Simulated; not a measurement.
# Ni4Yb2, PBEsol: a self-consistent calculation at fixed positions

Program: an electronic-structure code (development build), plane waves with its own PAW datasets. The cell is a known structure type with other elements put in, then strained and with its atoms displaced. It was generated, and needn't be a real material.

## Input

Lengths are in Å, energies in eV and positions fractional. Keys for the starting density, mixing and convergence are left out.

```yaml
crystal:
  lattice:
    - [0.003649, 3.600037, 3.544519]
    - [3.652213, 0.047727, 3.500441]
    - [3.641957, 3.545702, 0.057984]
  atoms:
    - { symbol: Ni, position: [0.59556, 0.642785, 0.630657] }
    - { symbol: Ni, position: [0.119324, 0.646455, 0.599623] }
    - { symbol: Ni, position: [0.633585, 0.618966, 0.108617] }
    - { symbol: Ni, position: [0.608268, 0.127535, 0.633948] }
    - { symbol: Yb, position: [0.013375, 0.97883, 0.007303] }
    - { symbol: Yb, position: [0.276969, 0.230228, 0.230315] }
kpoints:
  mp_grid: { grid: [4, 5, 5], shift: [0.0, 0.0, 0.0] }
magnetization:
  spin_polarized: false
scf:
  occupations: { method: fermi_dirac }
  lower_state_search: "off"
hamiltonian:
  pseudopotentials: { kind: paw }
  xc: pbesol
basis:
  ecutwfc: 420
```

## Result

- Free energy: -50574.9048 eV per cell, -8429.1508 eV per atom (its zero depends on the PAW datasets)
- Energy extrapolated to zero smearing: -50574.6982 eV per cell
- Valence electrons: 120
- k-points at the start of the run: 51
- Spin: not polarised

Electrons near each atom are the smooth valence density's integral over a sphere (radii in Å: Ni 1.38, Yb 1.40). The spheres may overlap, only waves up to 11 Å⁻¹ are summed, and the values aren't ionic charges.

| Atom | Electrons |
|---|---|
| Ni 1 | 17.80 |
| Ni 2 | 17.78 |
| Ni 3 | 17.79 |
| Ni 4 | 17.79 |
| Yb 5 | 22.23 |
| Yb 6 | 22.22 |

Long-wave Fourier components of the smooth valence density, as its integral over the cell times exp(-iG·r), in electrons:

| h k l | d, Å | Re | Im |
|---|---|---|---|
| 1 1 1 | 4.155 | -2.49 | -4.09 |
| 1 0 0 | 4.149 | -7.85 | -1.20 |
| 0 1 0 | 4.079 | 1.87 | 7.23 |
| 0 0 1 | 4.063 | 0.21 | 2.17 |
| 0 1 1 | 3.645 | -2.34 | -2.91 |
| 1 0 1 | 3.548 | -0.80 | -1.63 |
| 1 1 0 | 3.492 | 0.98 | 1.59 |
| 1 -1 0 | 2.545 | 28.1 | -8.54 |
| 1 1 2 | 2.540 | 28.9 | 2.37 |
| 1 2 1 | 2.527 | 28.7 | 6.24 |
| 2 1 1 | 2.526 | 29.3 | -4.32 |
| 1 0 -1 | 2.517 | 28.3 | 3.38 |
| 0 1 -1 | 2.454 | 27.8 | -1.60 |
| 1 2 2 | 2.191 | 32.7 | -26.9 |

This state isn't known to be the ground state.
